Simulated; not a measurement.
# Pb2Te6, LDA with spin-orbit coupling: a self-consistent calculation at fixed positions

Program: an electronic-structure code (development build), plane waves with its own PAW datasets. The cell is a known structure type with other elements put in, then strained and with its atoms displaced. It was generated, and needn't be a real material.

## Input

Lengths are in Å, energies in eV and positions fractional. Keys for the starting density, mixing and convergence are left out.

```yaml
crystal:
  lattice:
    - [3.761726, 6.834287, -0.185716]
    - [-4.075996, 7.015731, -0.083341]
    - [-0.058099, -0.088157, 4.502245]
  atoms:
    - { symbol: Pb, position: [0.350616, 0.319461, 0.246613] }
    - { symbol: Pb, position: [0.706265, 0.642361, 0.800237] }
    - { symbol: Te, position: [0.3529, 0.940728, 0.162929] }
    - { symbol: Te, position: [0.133761, 0.283579, 0.828775] }
    - { symbol: Te, position: [0.663406, 0.412493, 0.276163] }
    - { symbol: Te, position: [0.561927, 0.12404, 0.788436] }
    - { symbol: Te, position: [0.929409, 0.69441, 0.287578] }
    - { symbol: Te, position: [0.26433, 0.616454, 0.705559] }
kpoints:
  mp_grid: { grid: [3, 3, 4], shift: [0.5, 0.5, 0.5] }
magnetization:
  noncollinear: true
  spin_orbit: true
scf:
  occupations: { method: fermi_dirac }
hamiltonian:
  pseudopotentials: { kind: paw_fr }
  xc: lda
basis:
  ecutwfc: 420
```

## Result

- Free energy: -64253.1119 eV per cell, -8031.6390 eV per atom (its zero depends on the PAW datasets)
- Energy extrapolated to zero smearing: -64253.0036 eV per cell
- Valence electrons: 124
- k-points at the start of the run: 18
- Spin: spinor wavefunctions, with every site's spin moment under 0.01 μB

Electrons near each atom are the smooth valence density's integral over a sphere (radii in Å: Pb 1.40, Te 1.40). The spheres may overlap, only waves up to 11 Å⁻¹ are summed, and the values aren't ionic charges.

| Atom | Electrons |
|---|---|
| Pb 1 | 12.41 |
| Pb 2 | 12.10 |
| Te 3 | 14.06 |
| Te 4 | 14.22 |
| Te 5 | 14.08 |
| Te 6 | 14.19 |
| Te 7 | 14.09 |
| Te 8 | 14.04 |

Long-wave Fourier components of the smooth valence density, as its integral over the cell times exp(-iG·r), in electrons:

| h k l | d, Å | Re | Im |
|---|---|---|---|
| 0 1 0 | 6.954 | -19.9 | -4.79 |
| 1 1 0 | 6.915 | -21.7 | 6.24 |
| 1 0 0 | 6.681 | -18.3 | -10.4 |
| 0 0 1 | 4.498 | 10.2 | -0.61 |
| 1 2 0 | 4.056 | -6.89 | -0.14 |
| 1 -1 0 | 3.915 | -1.45 | -20.3 |
| 2 1 0 | 3.894 | -3.85 | 2.96 |
| 1 1 -1 | 3.841 | -7.19 | -5.98 |
| 1 0 -1 | 3.807 | -9.06 | -4.82 |
| 0 1 1 | 3.784 | 11.9 | -6.07 |
| 0 1 -1 | 3.770 | 6.20 | -6.72 |
| 1 1 1 | 3.704 | -14.7 | -15.8 |
| 1 0 1 | 3.660 | 0.19 | -4.33 |
| 0 2 0 | 3.477 | -11.2 | -8.63 |

This state isn't known to be the ground state.
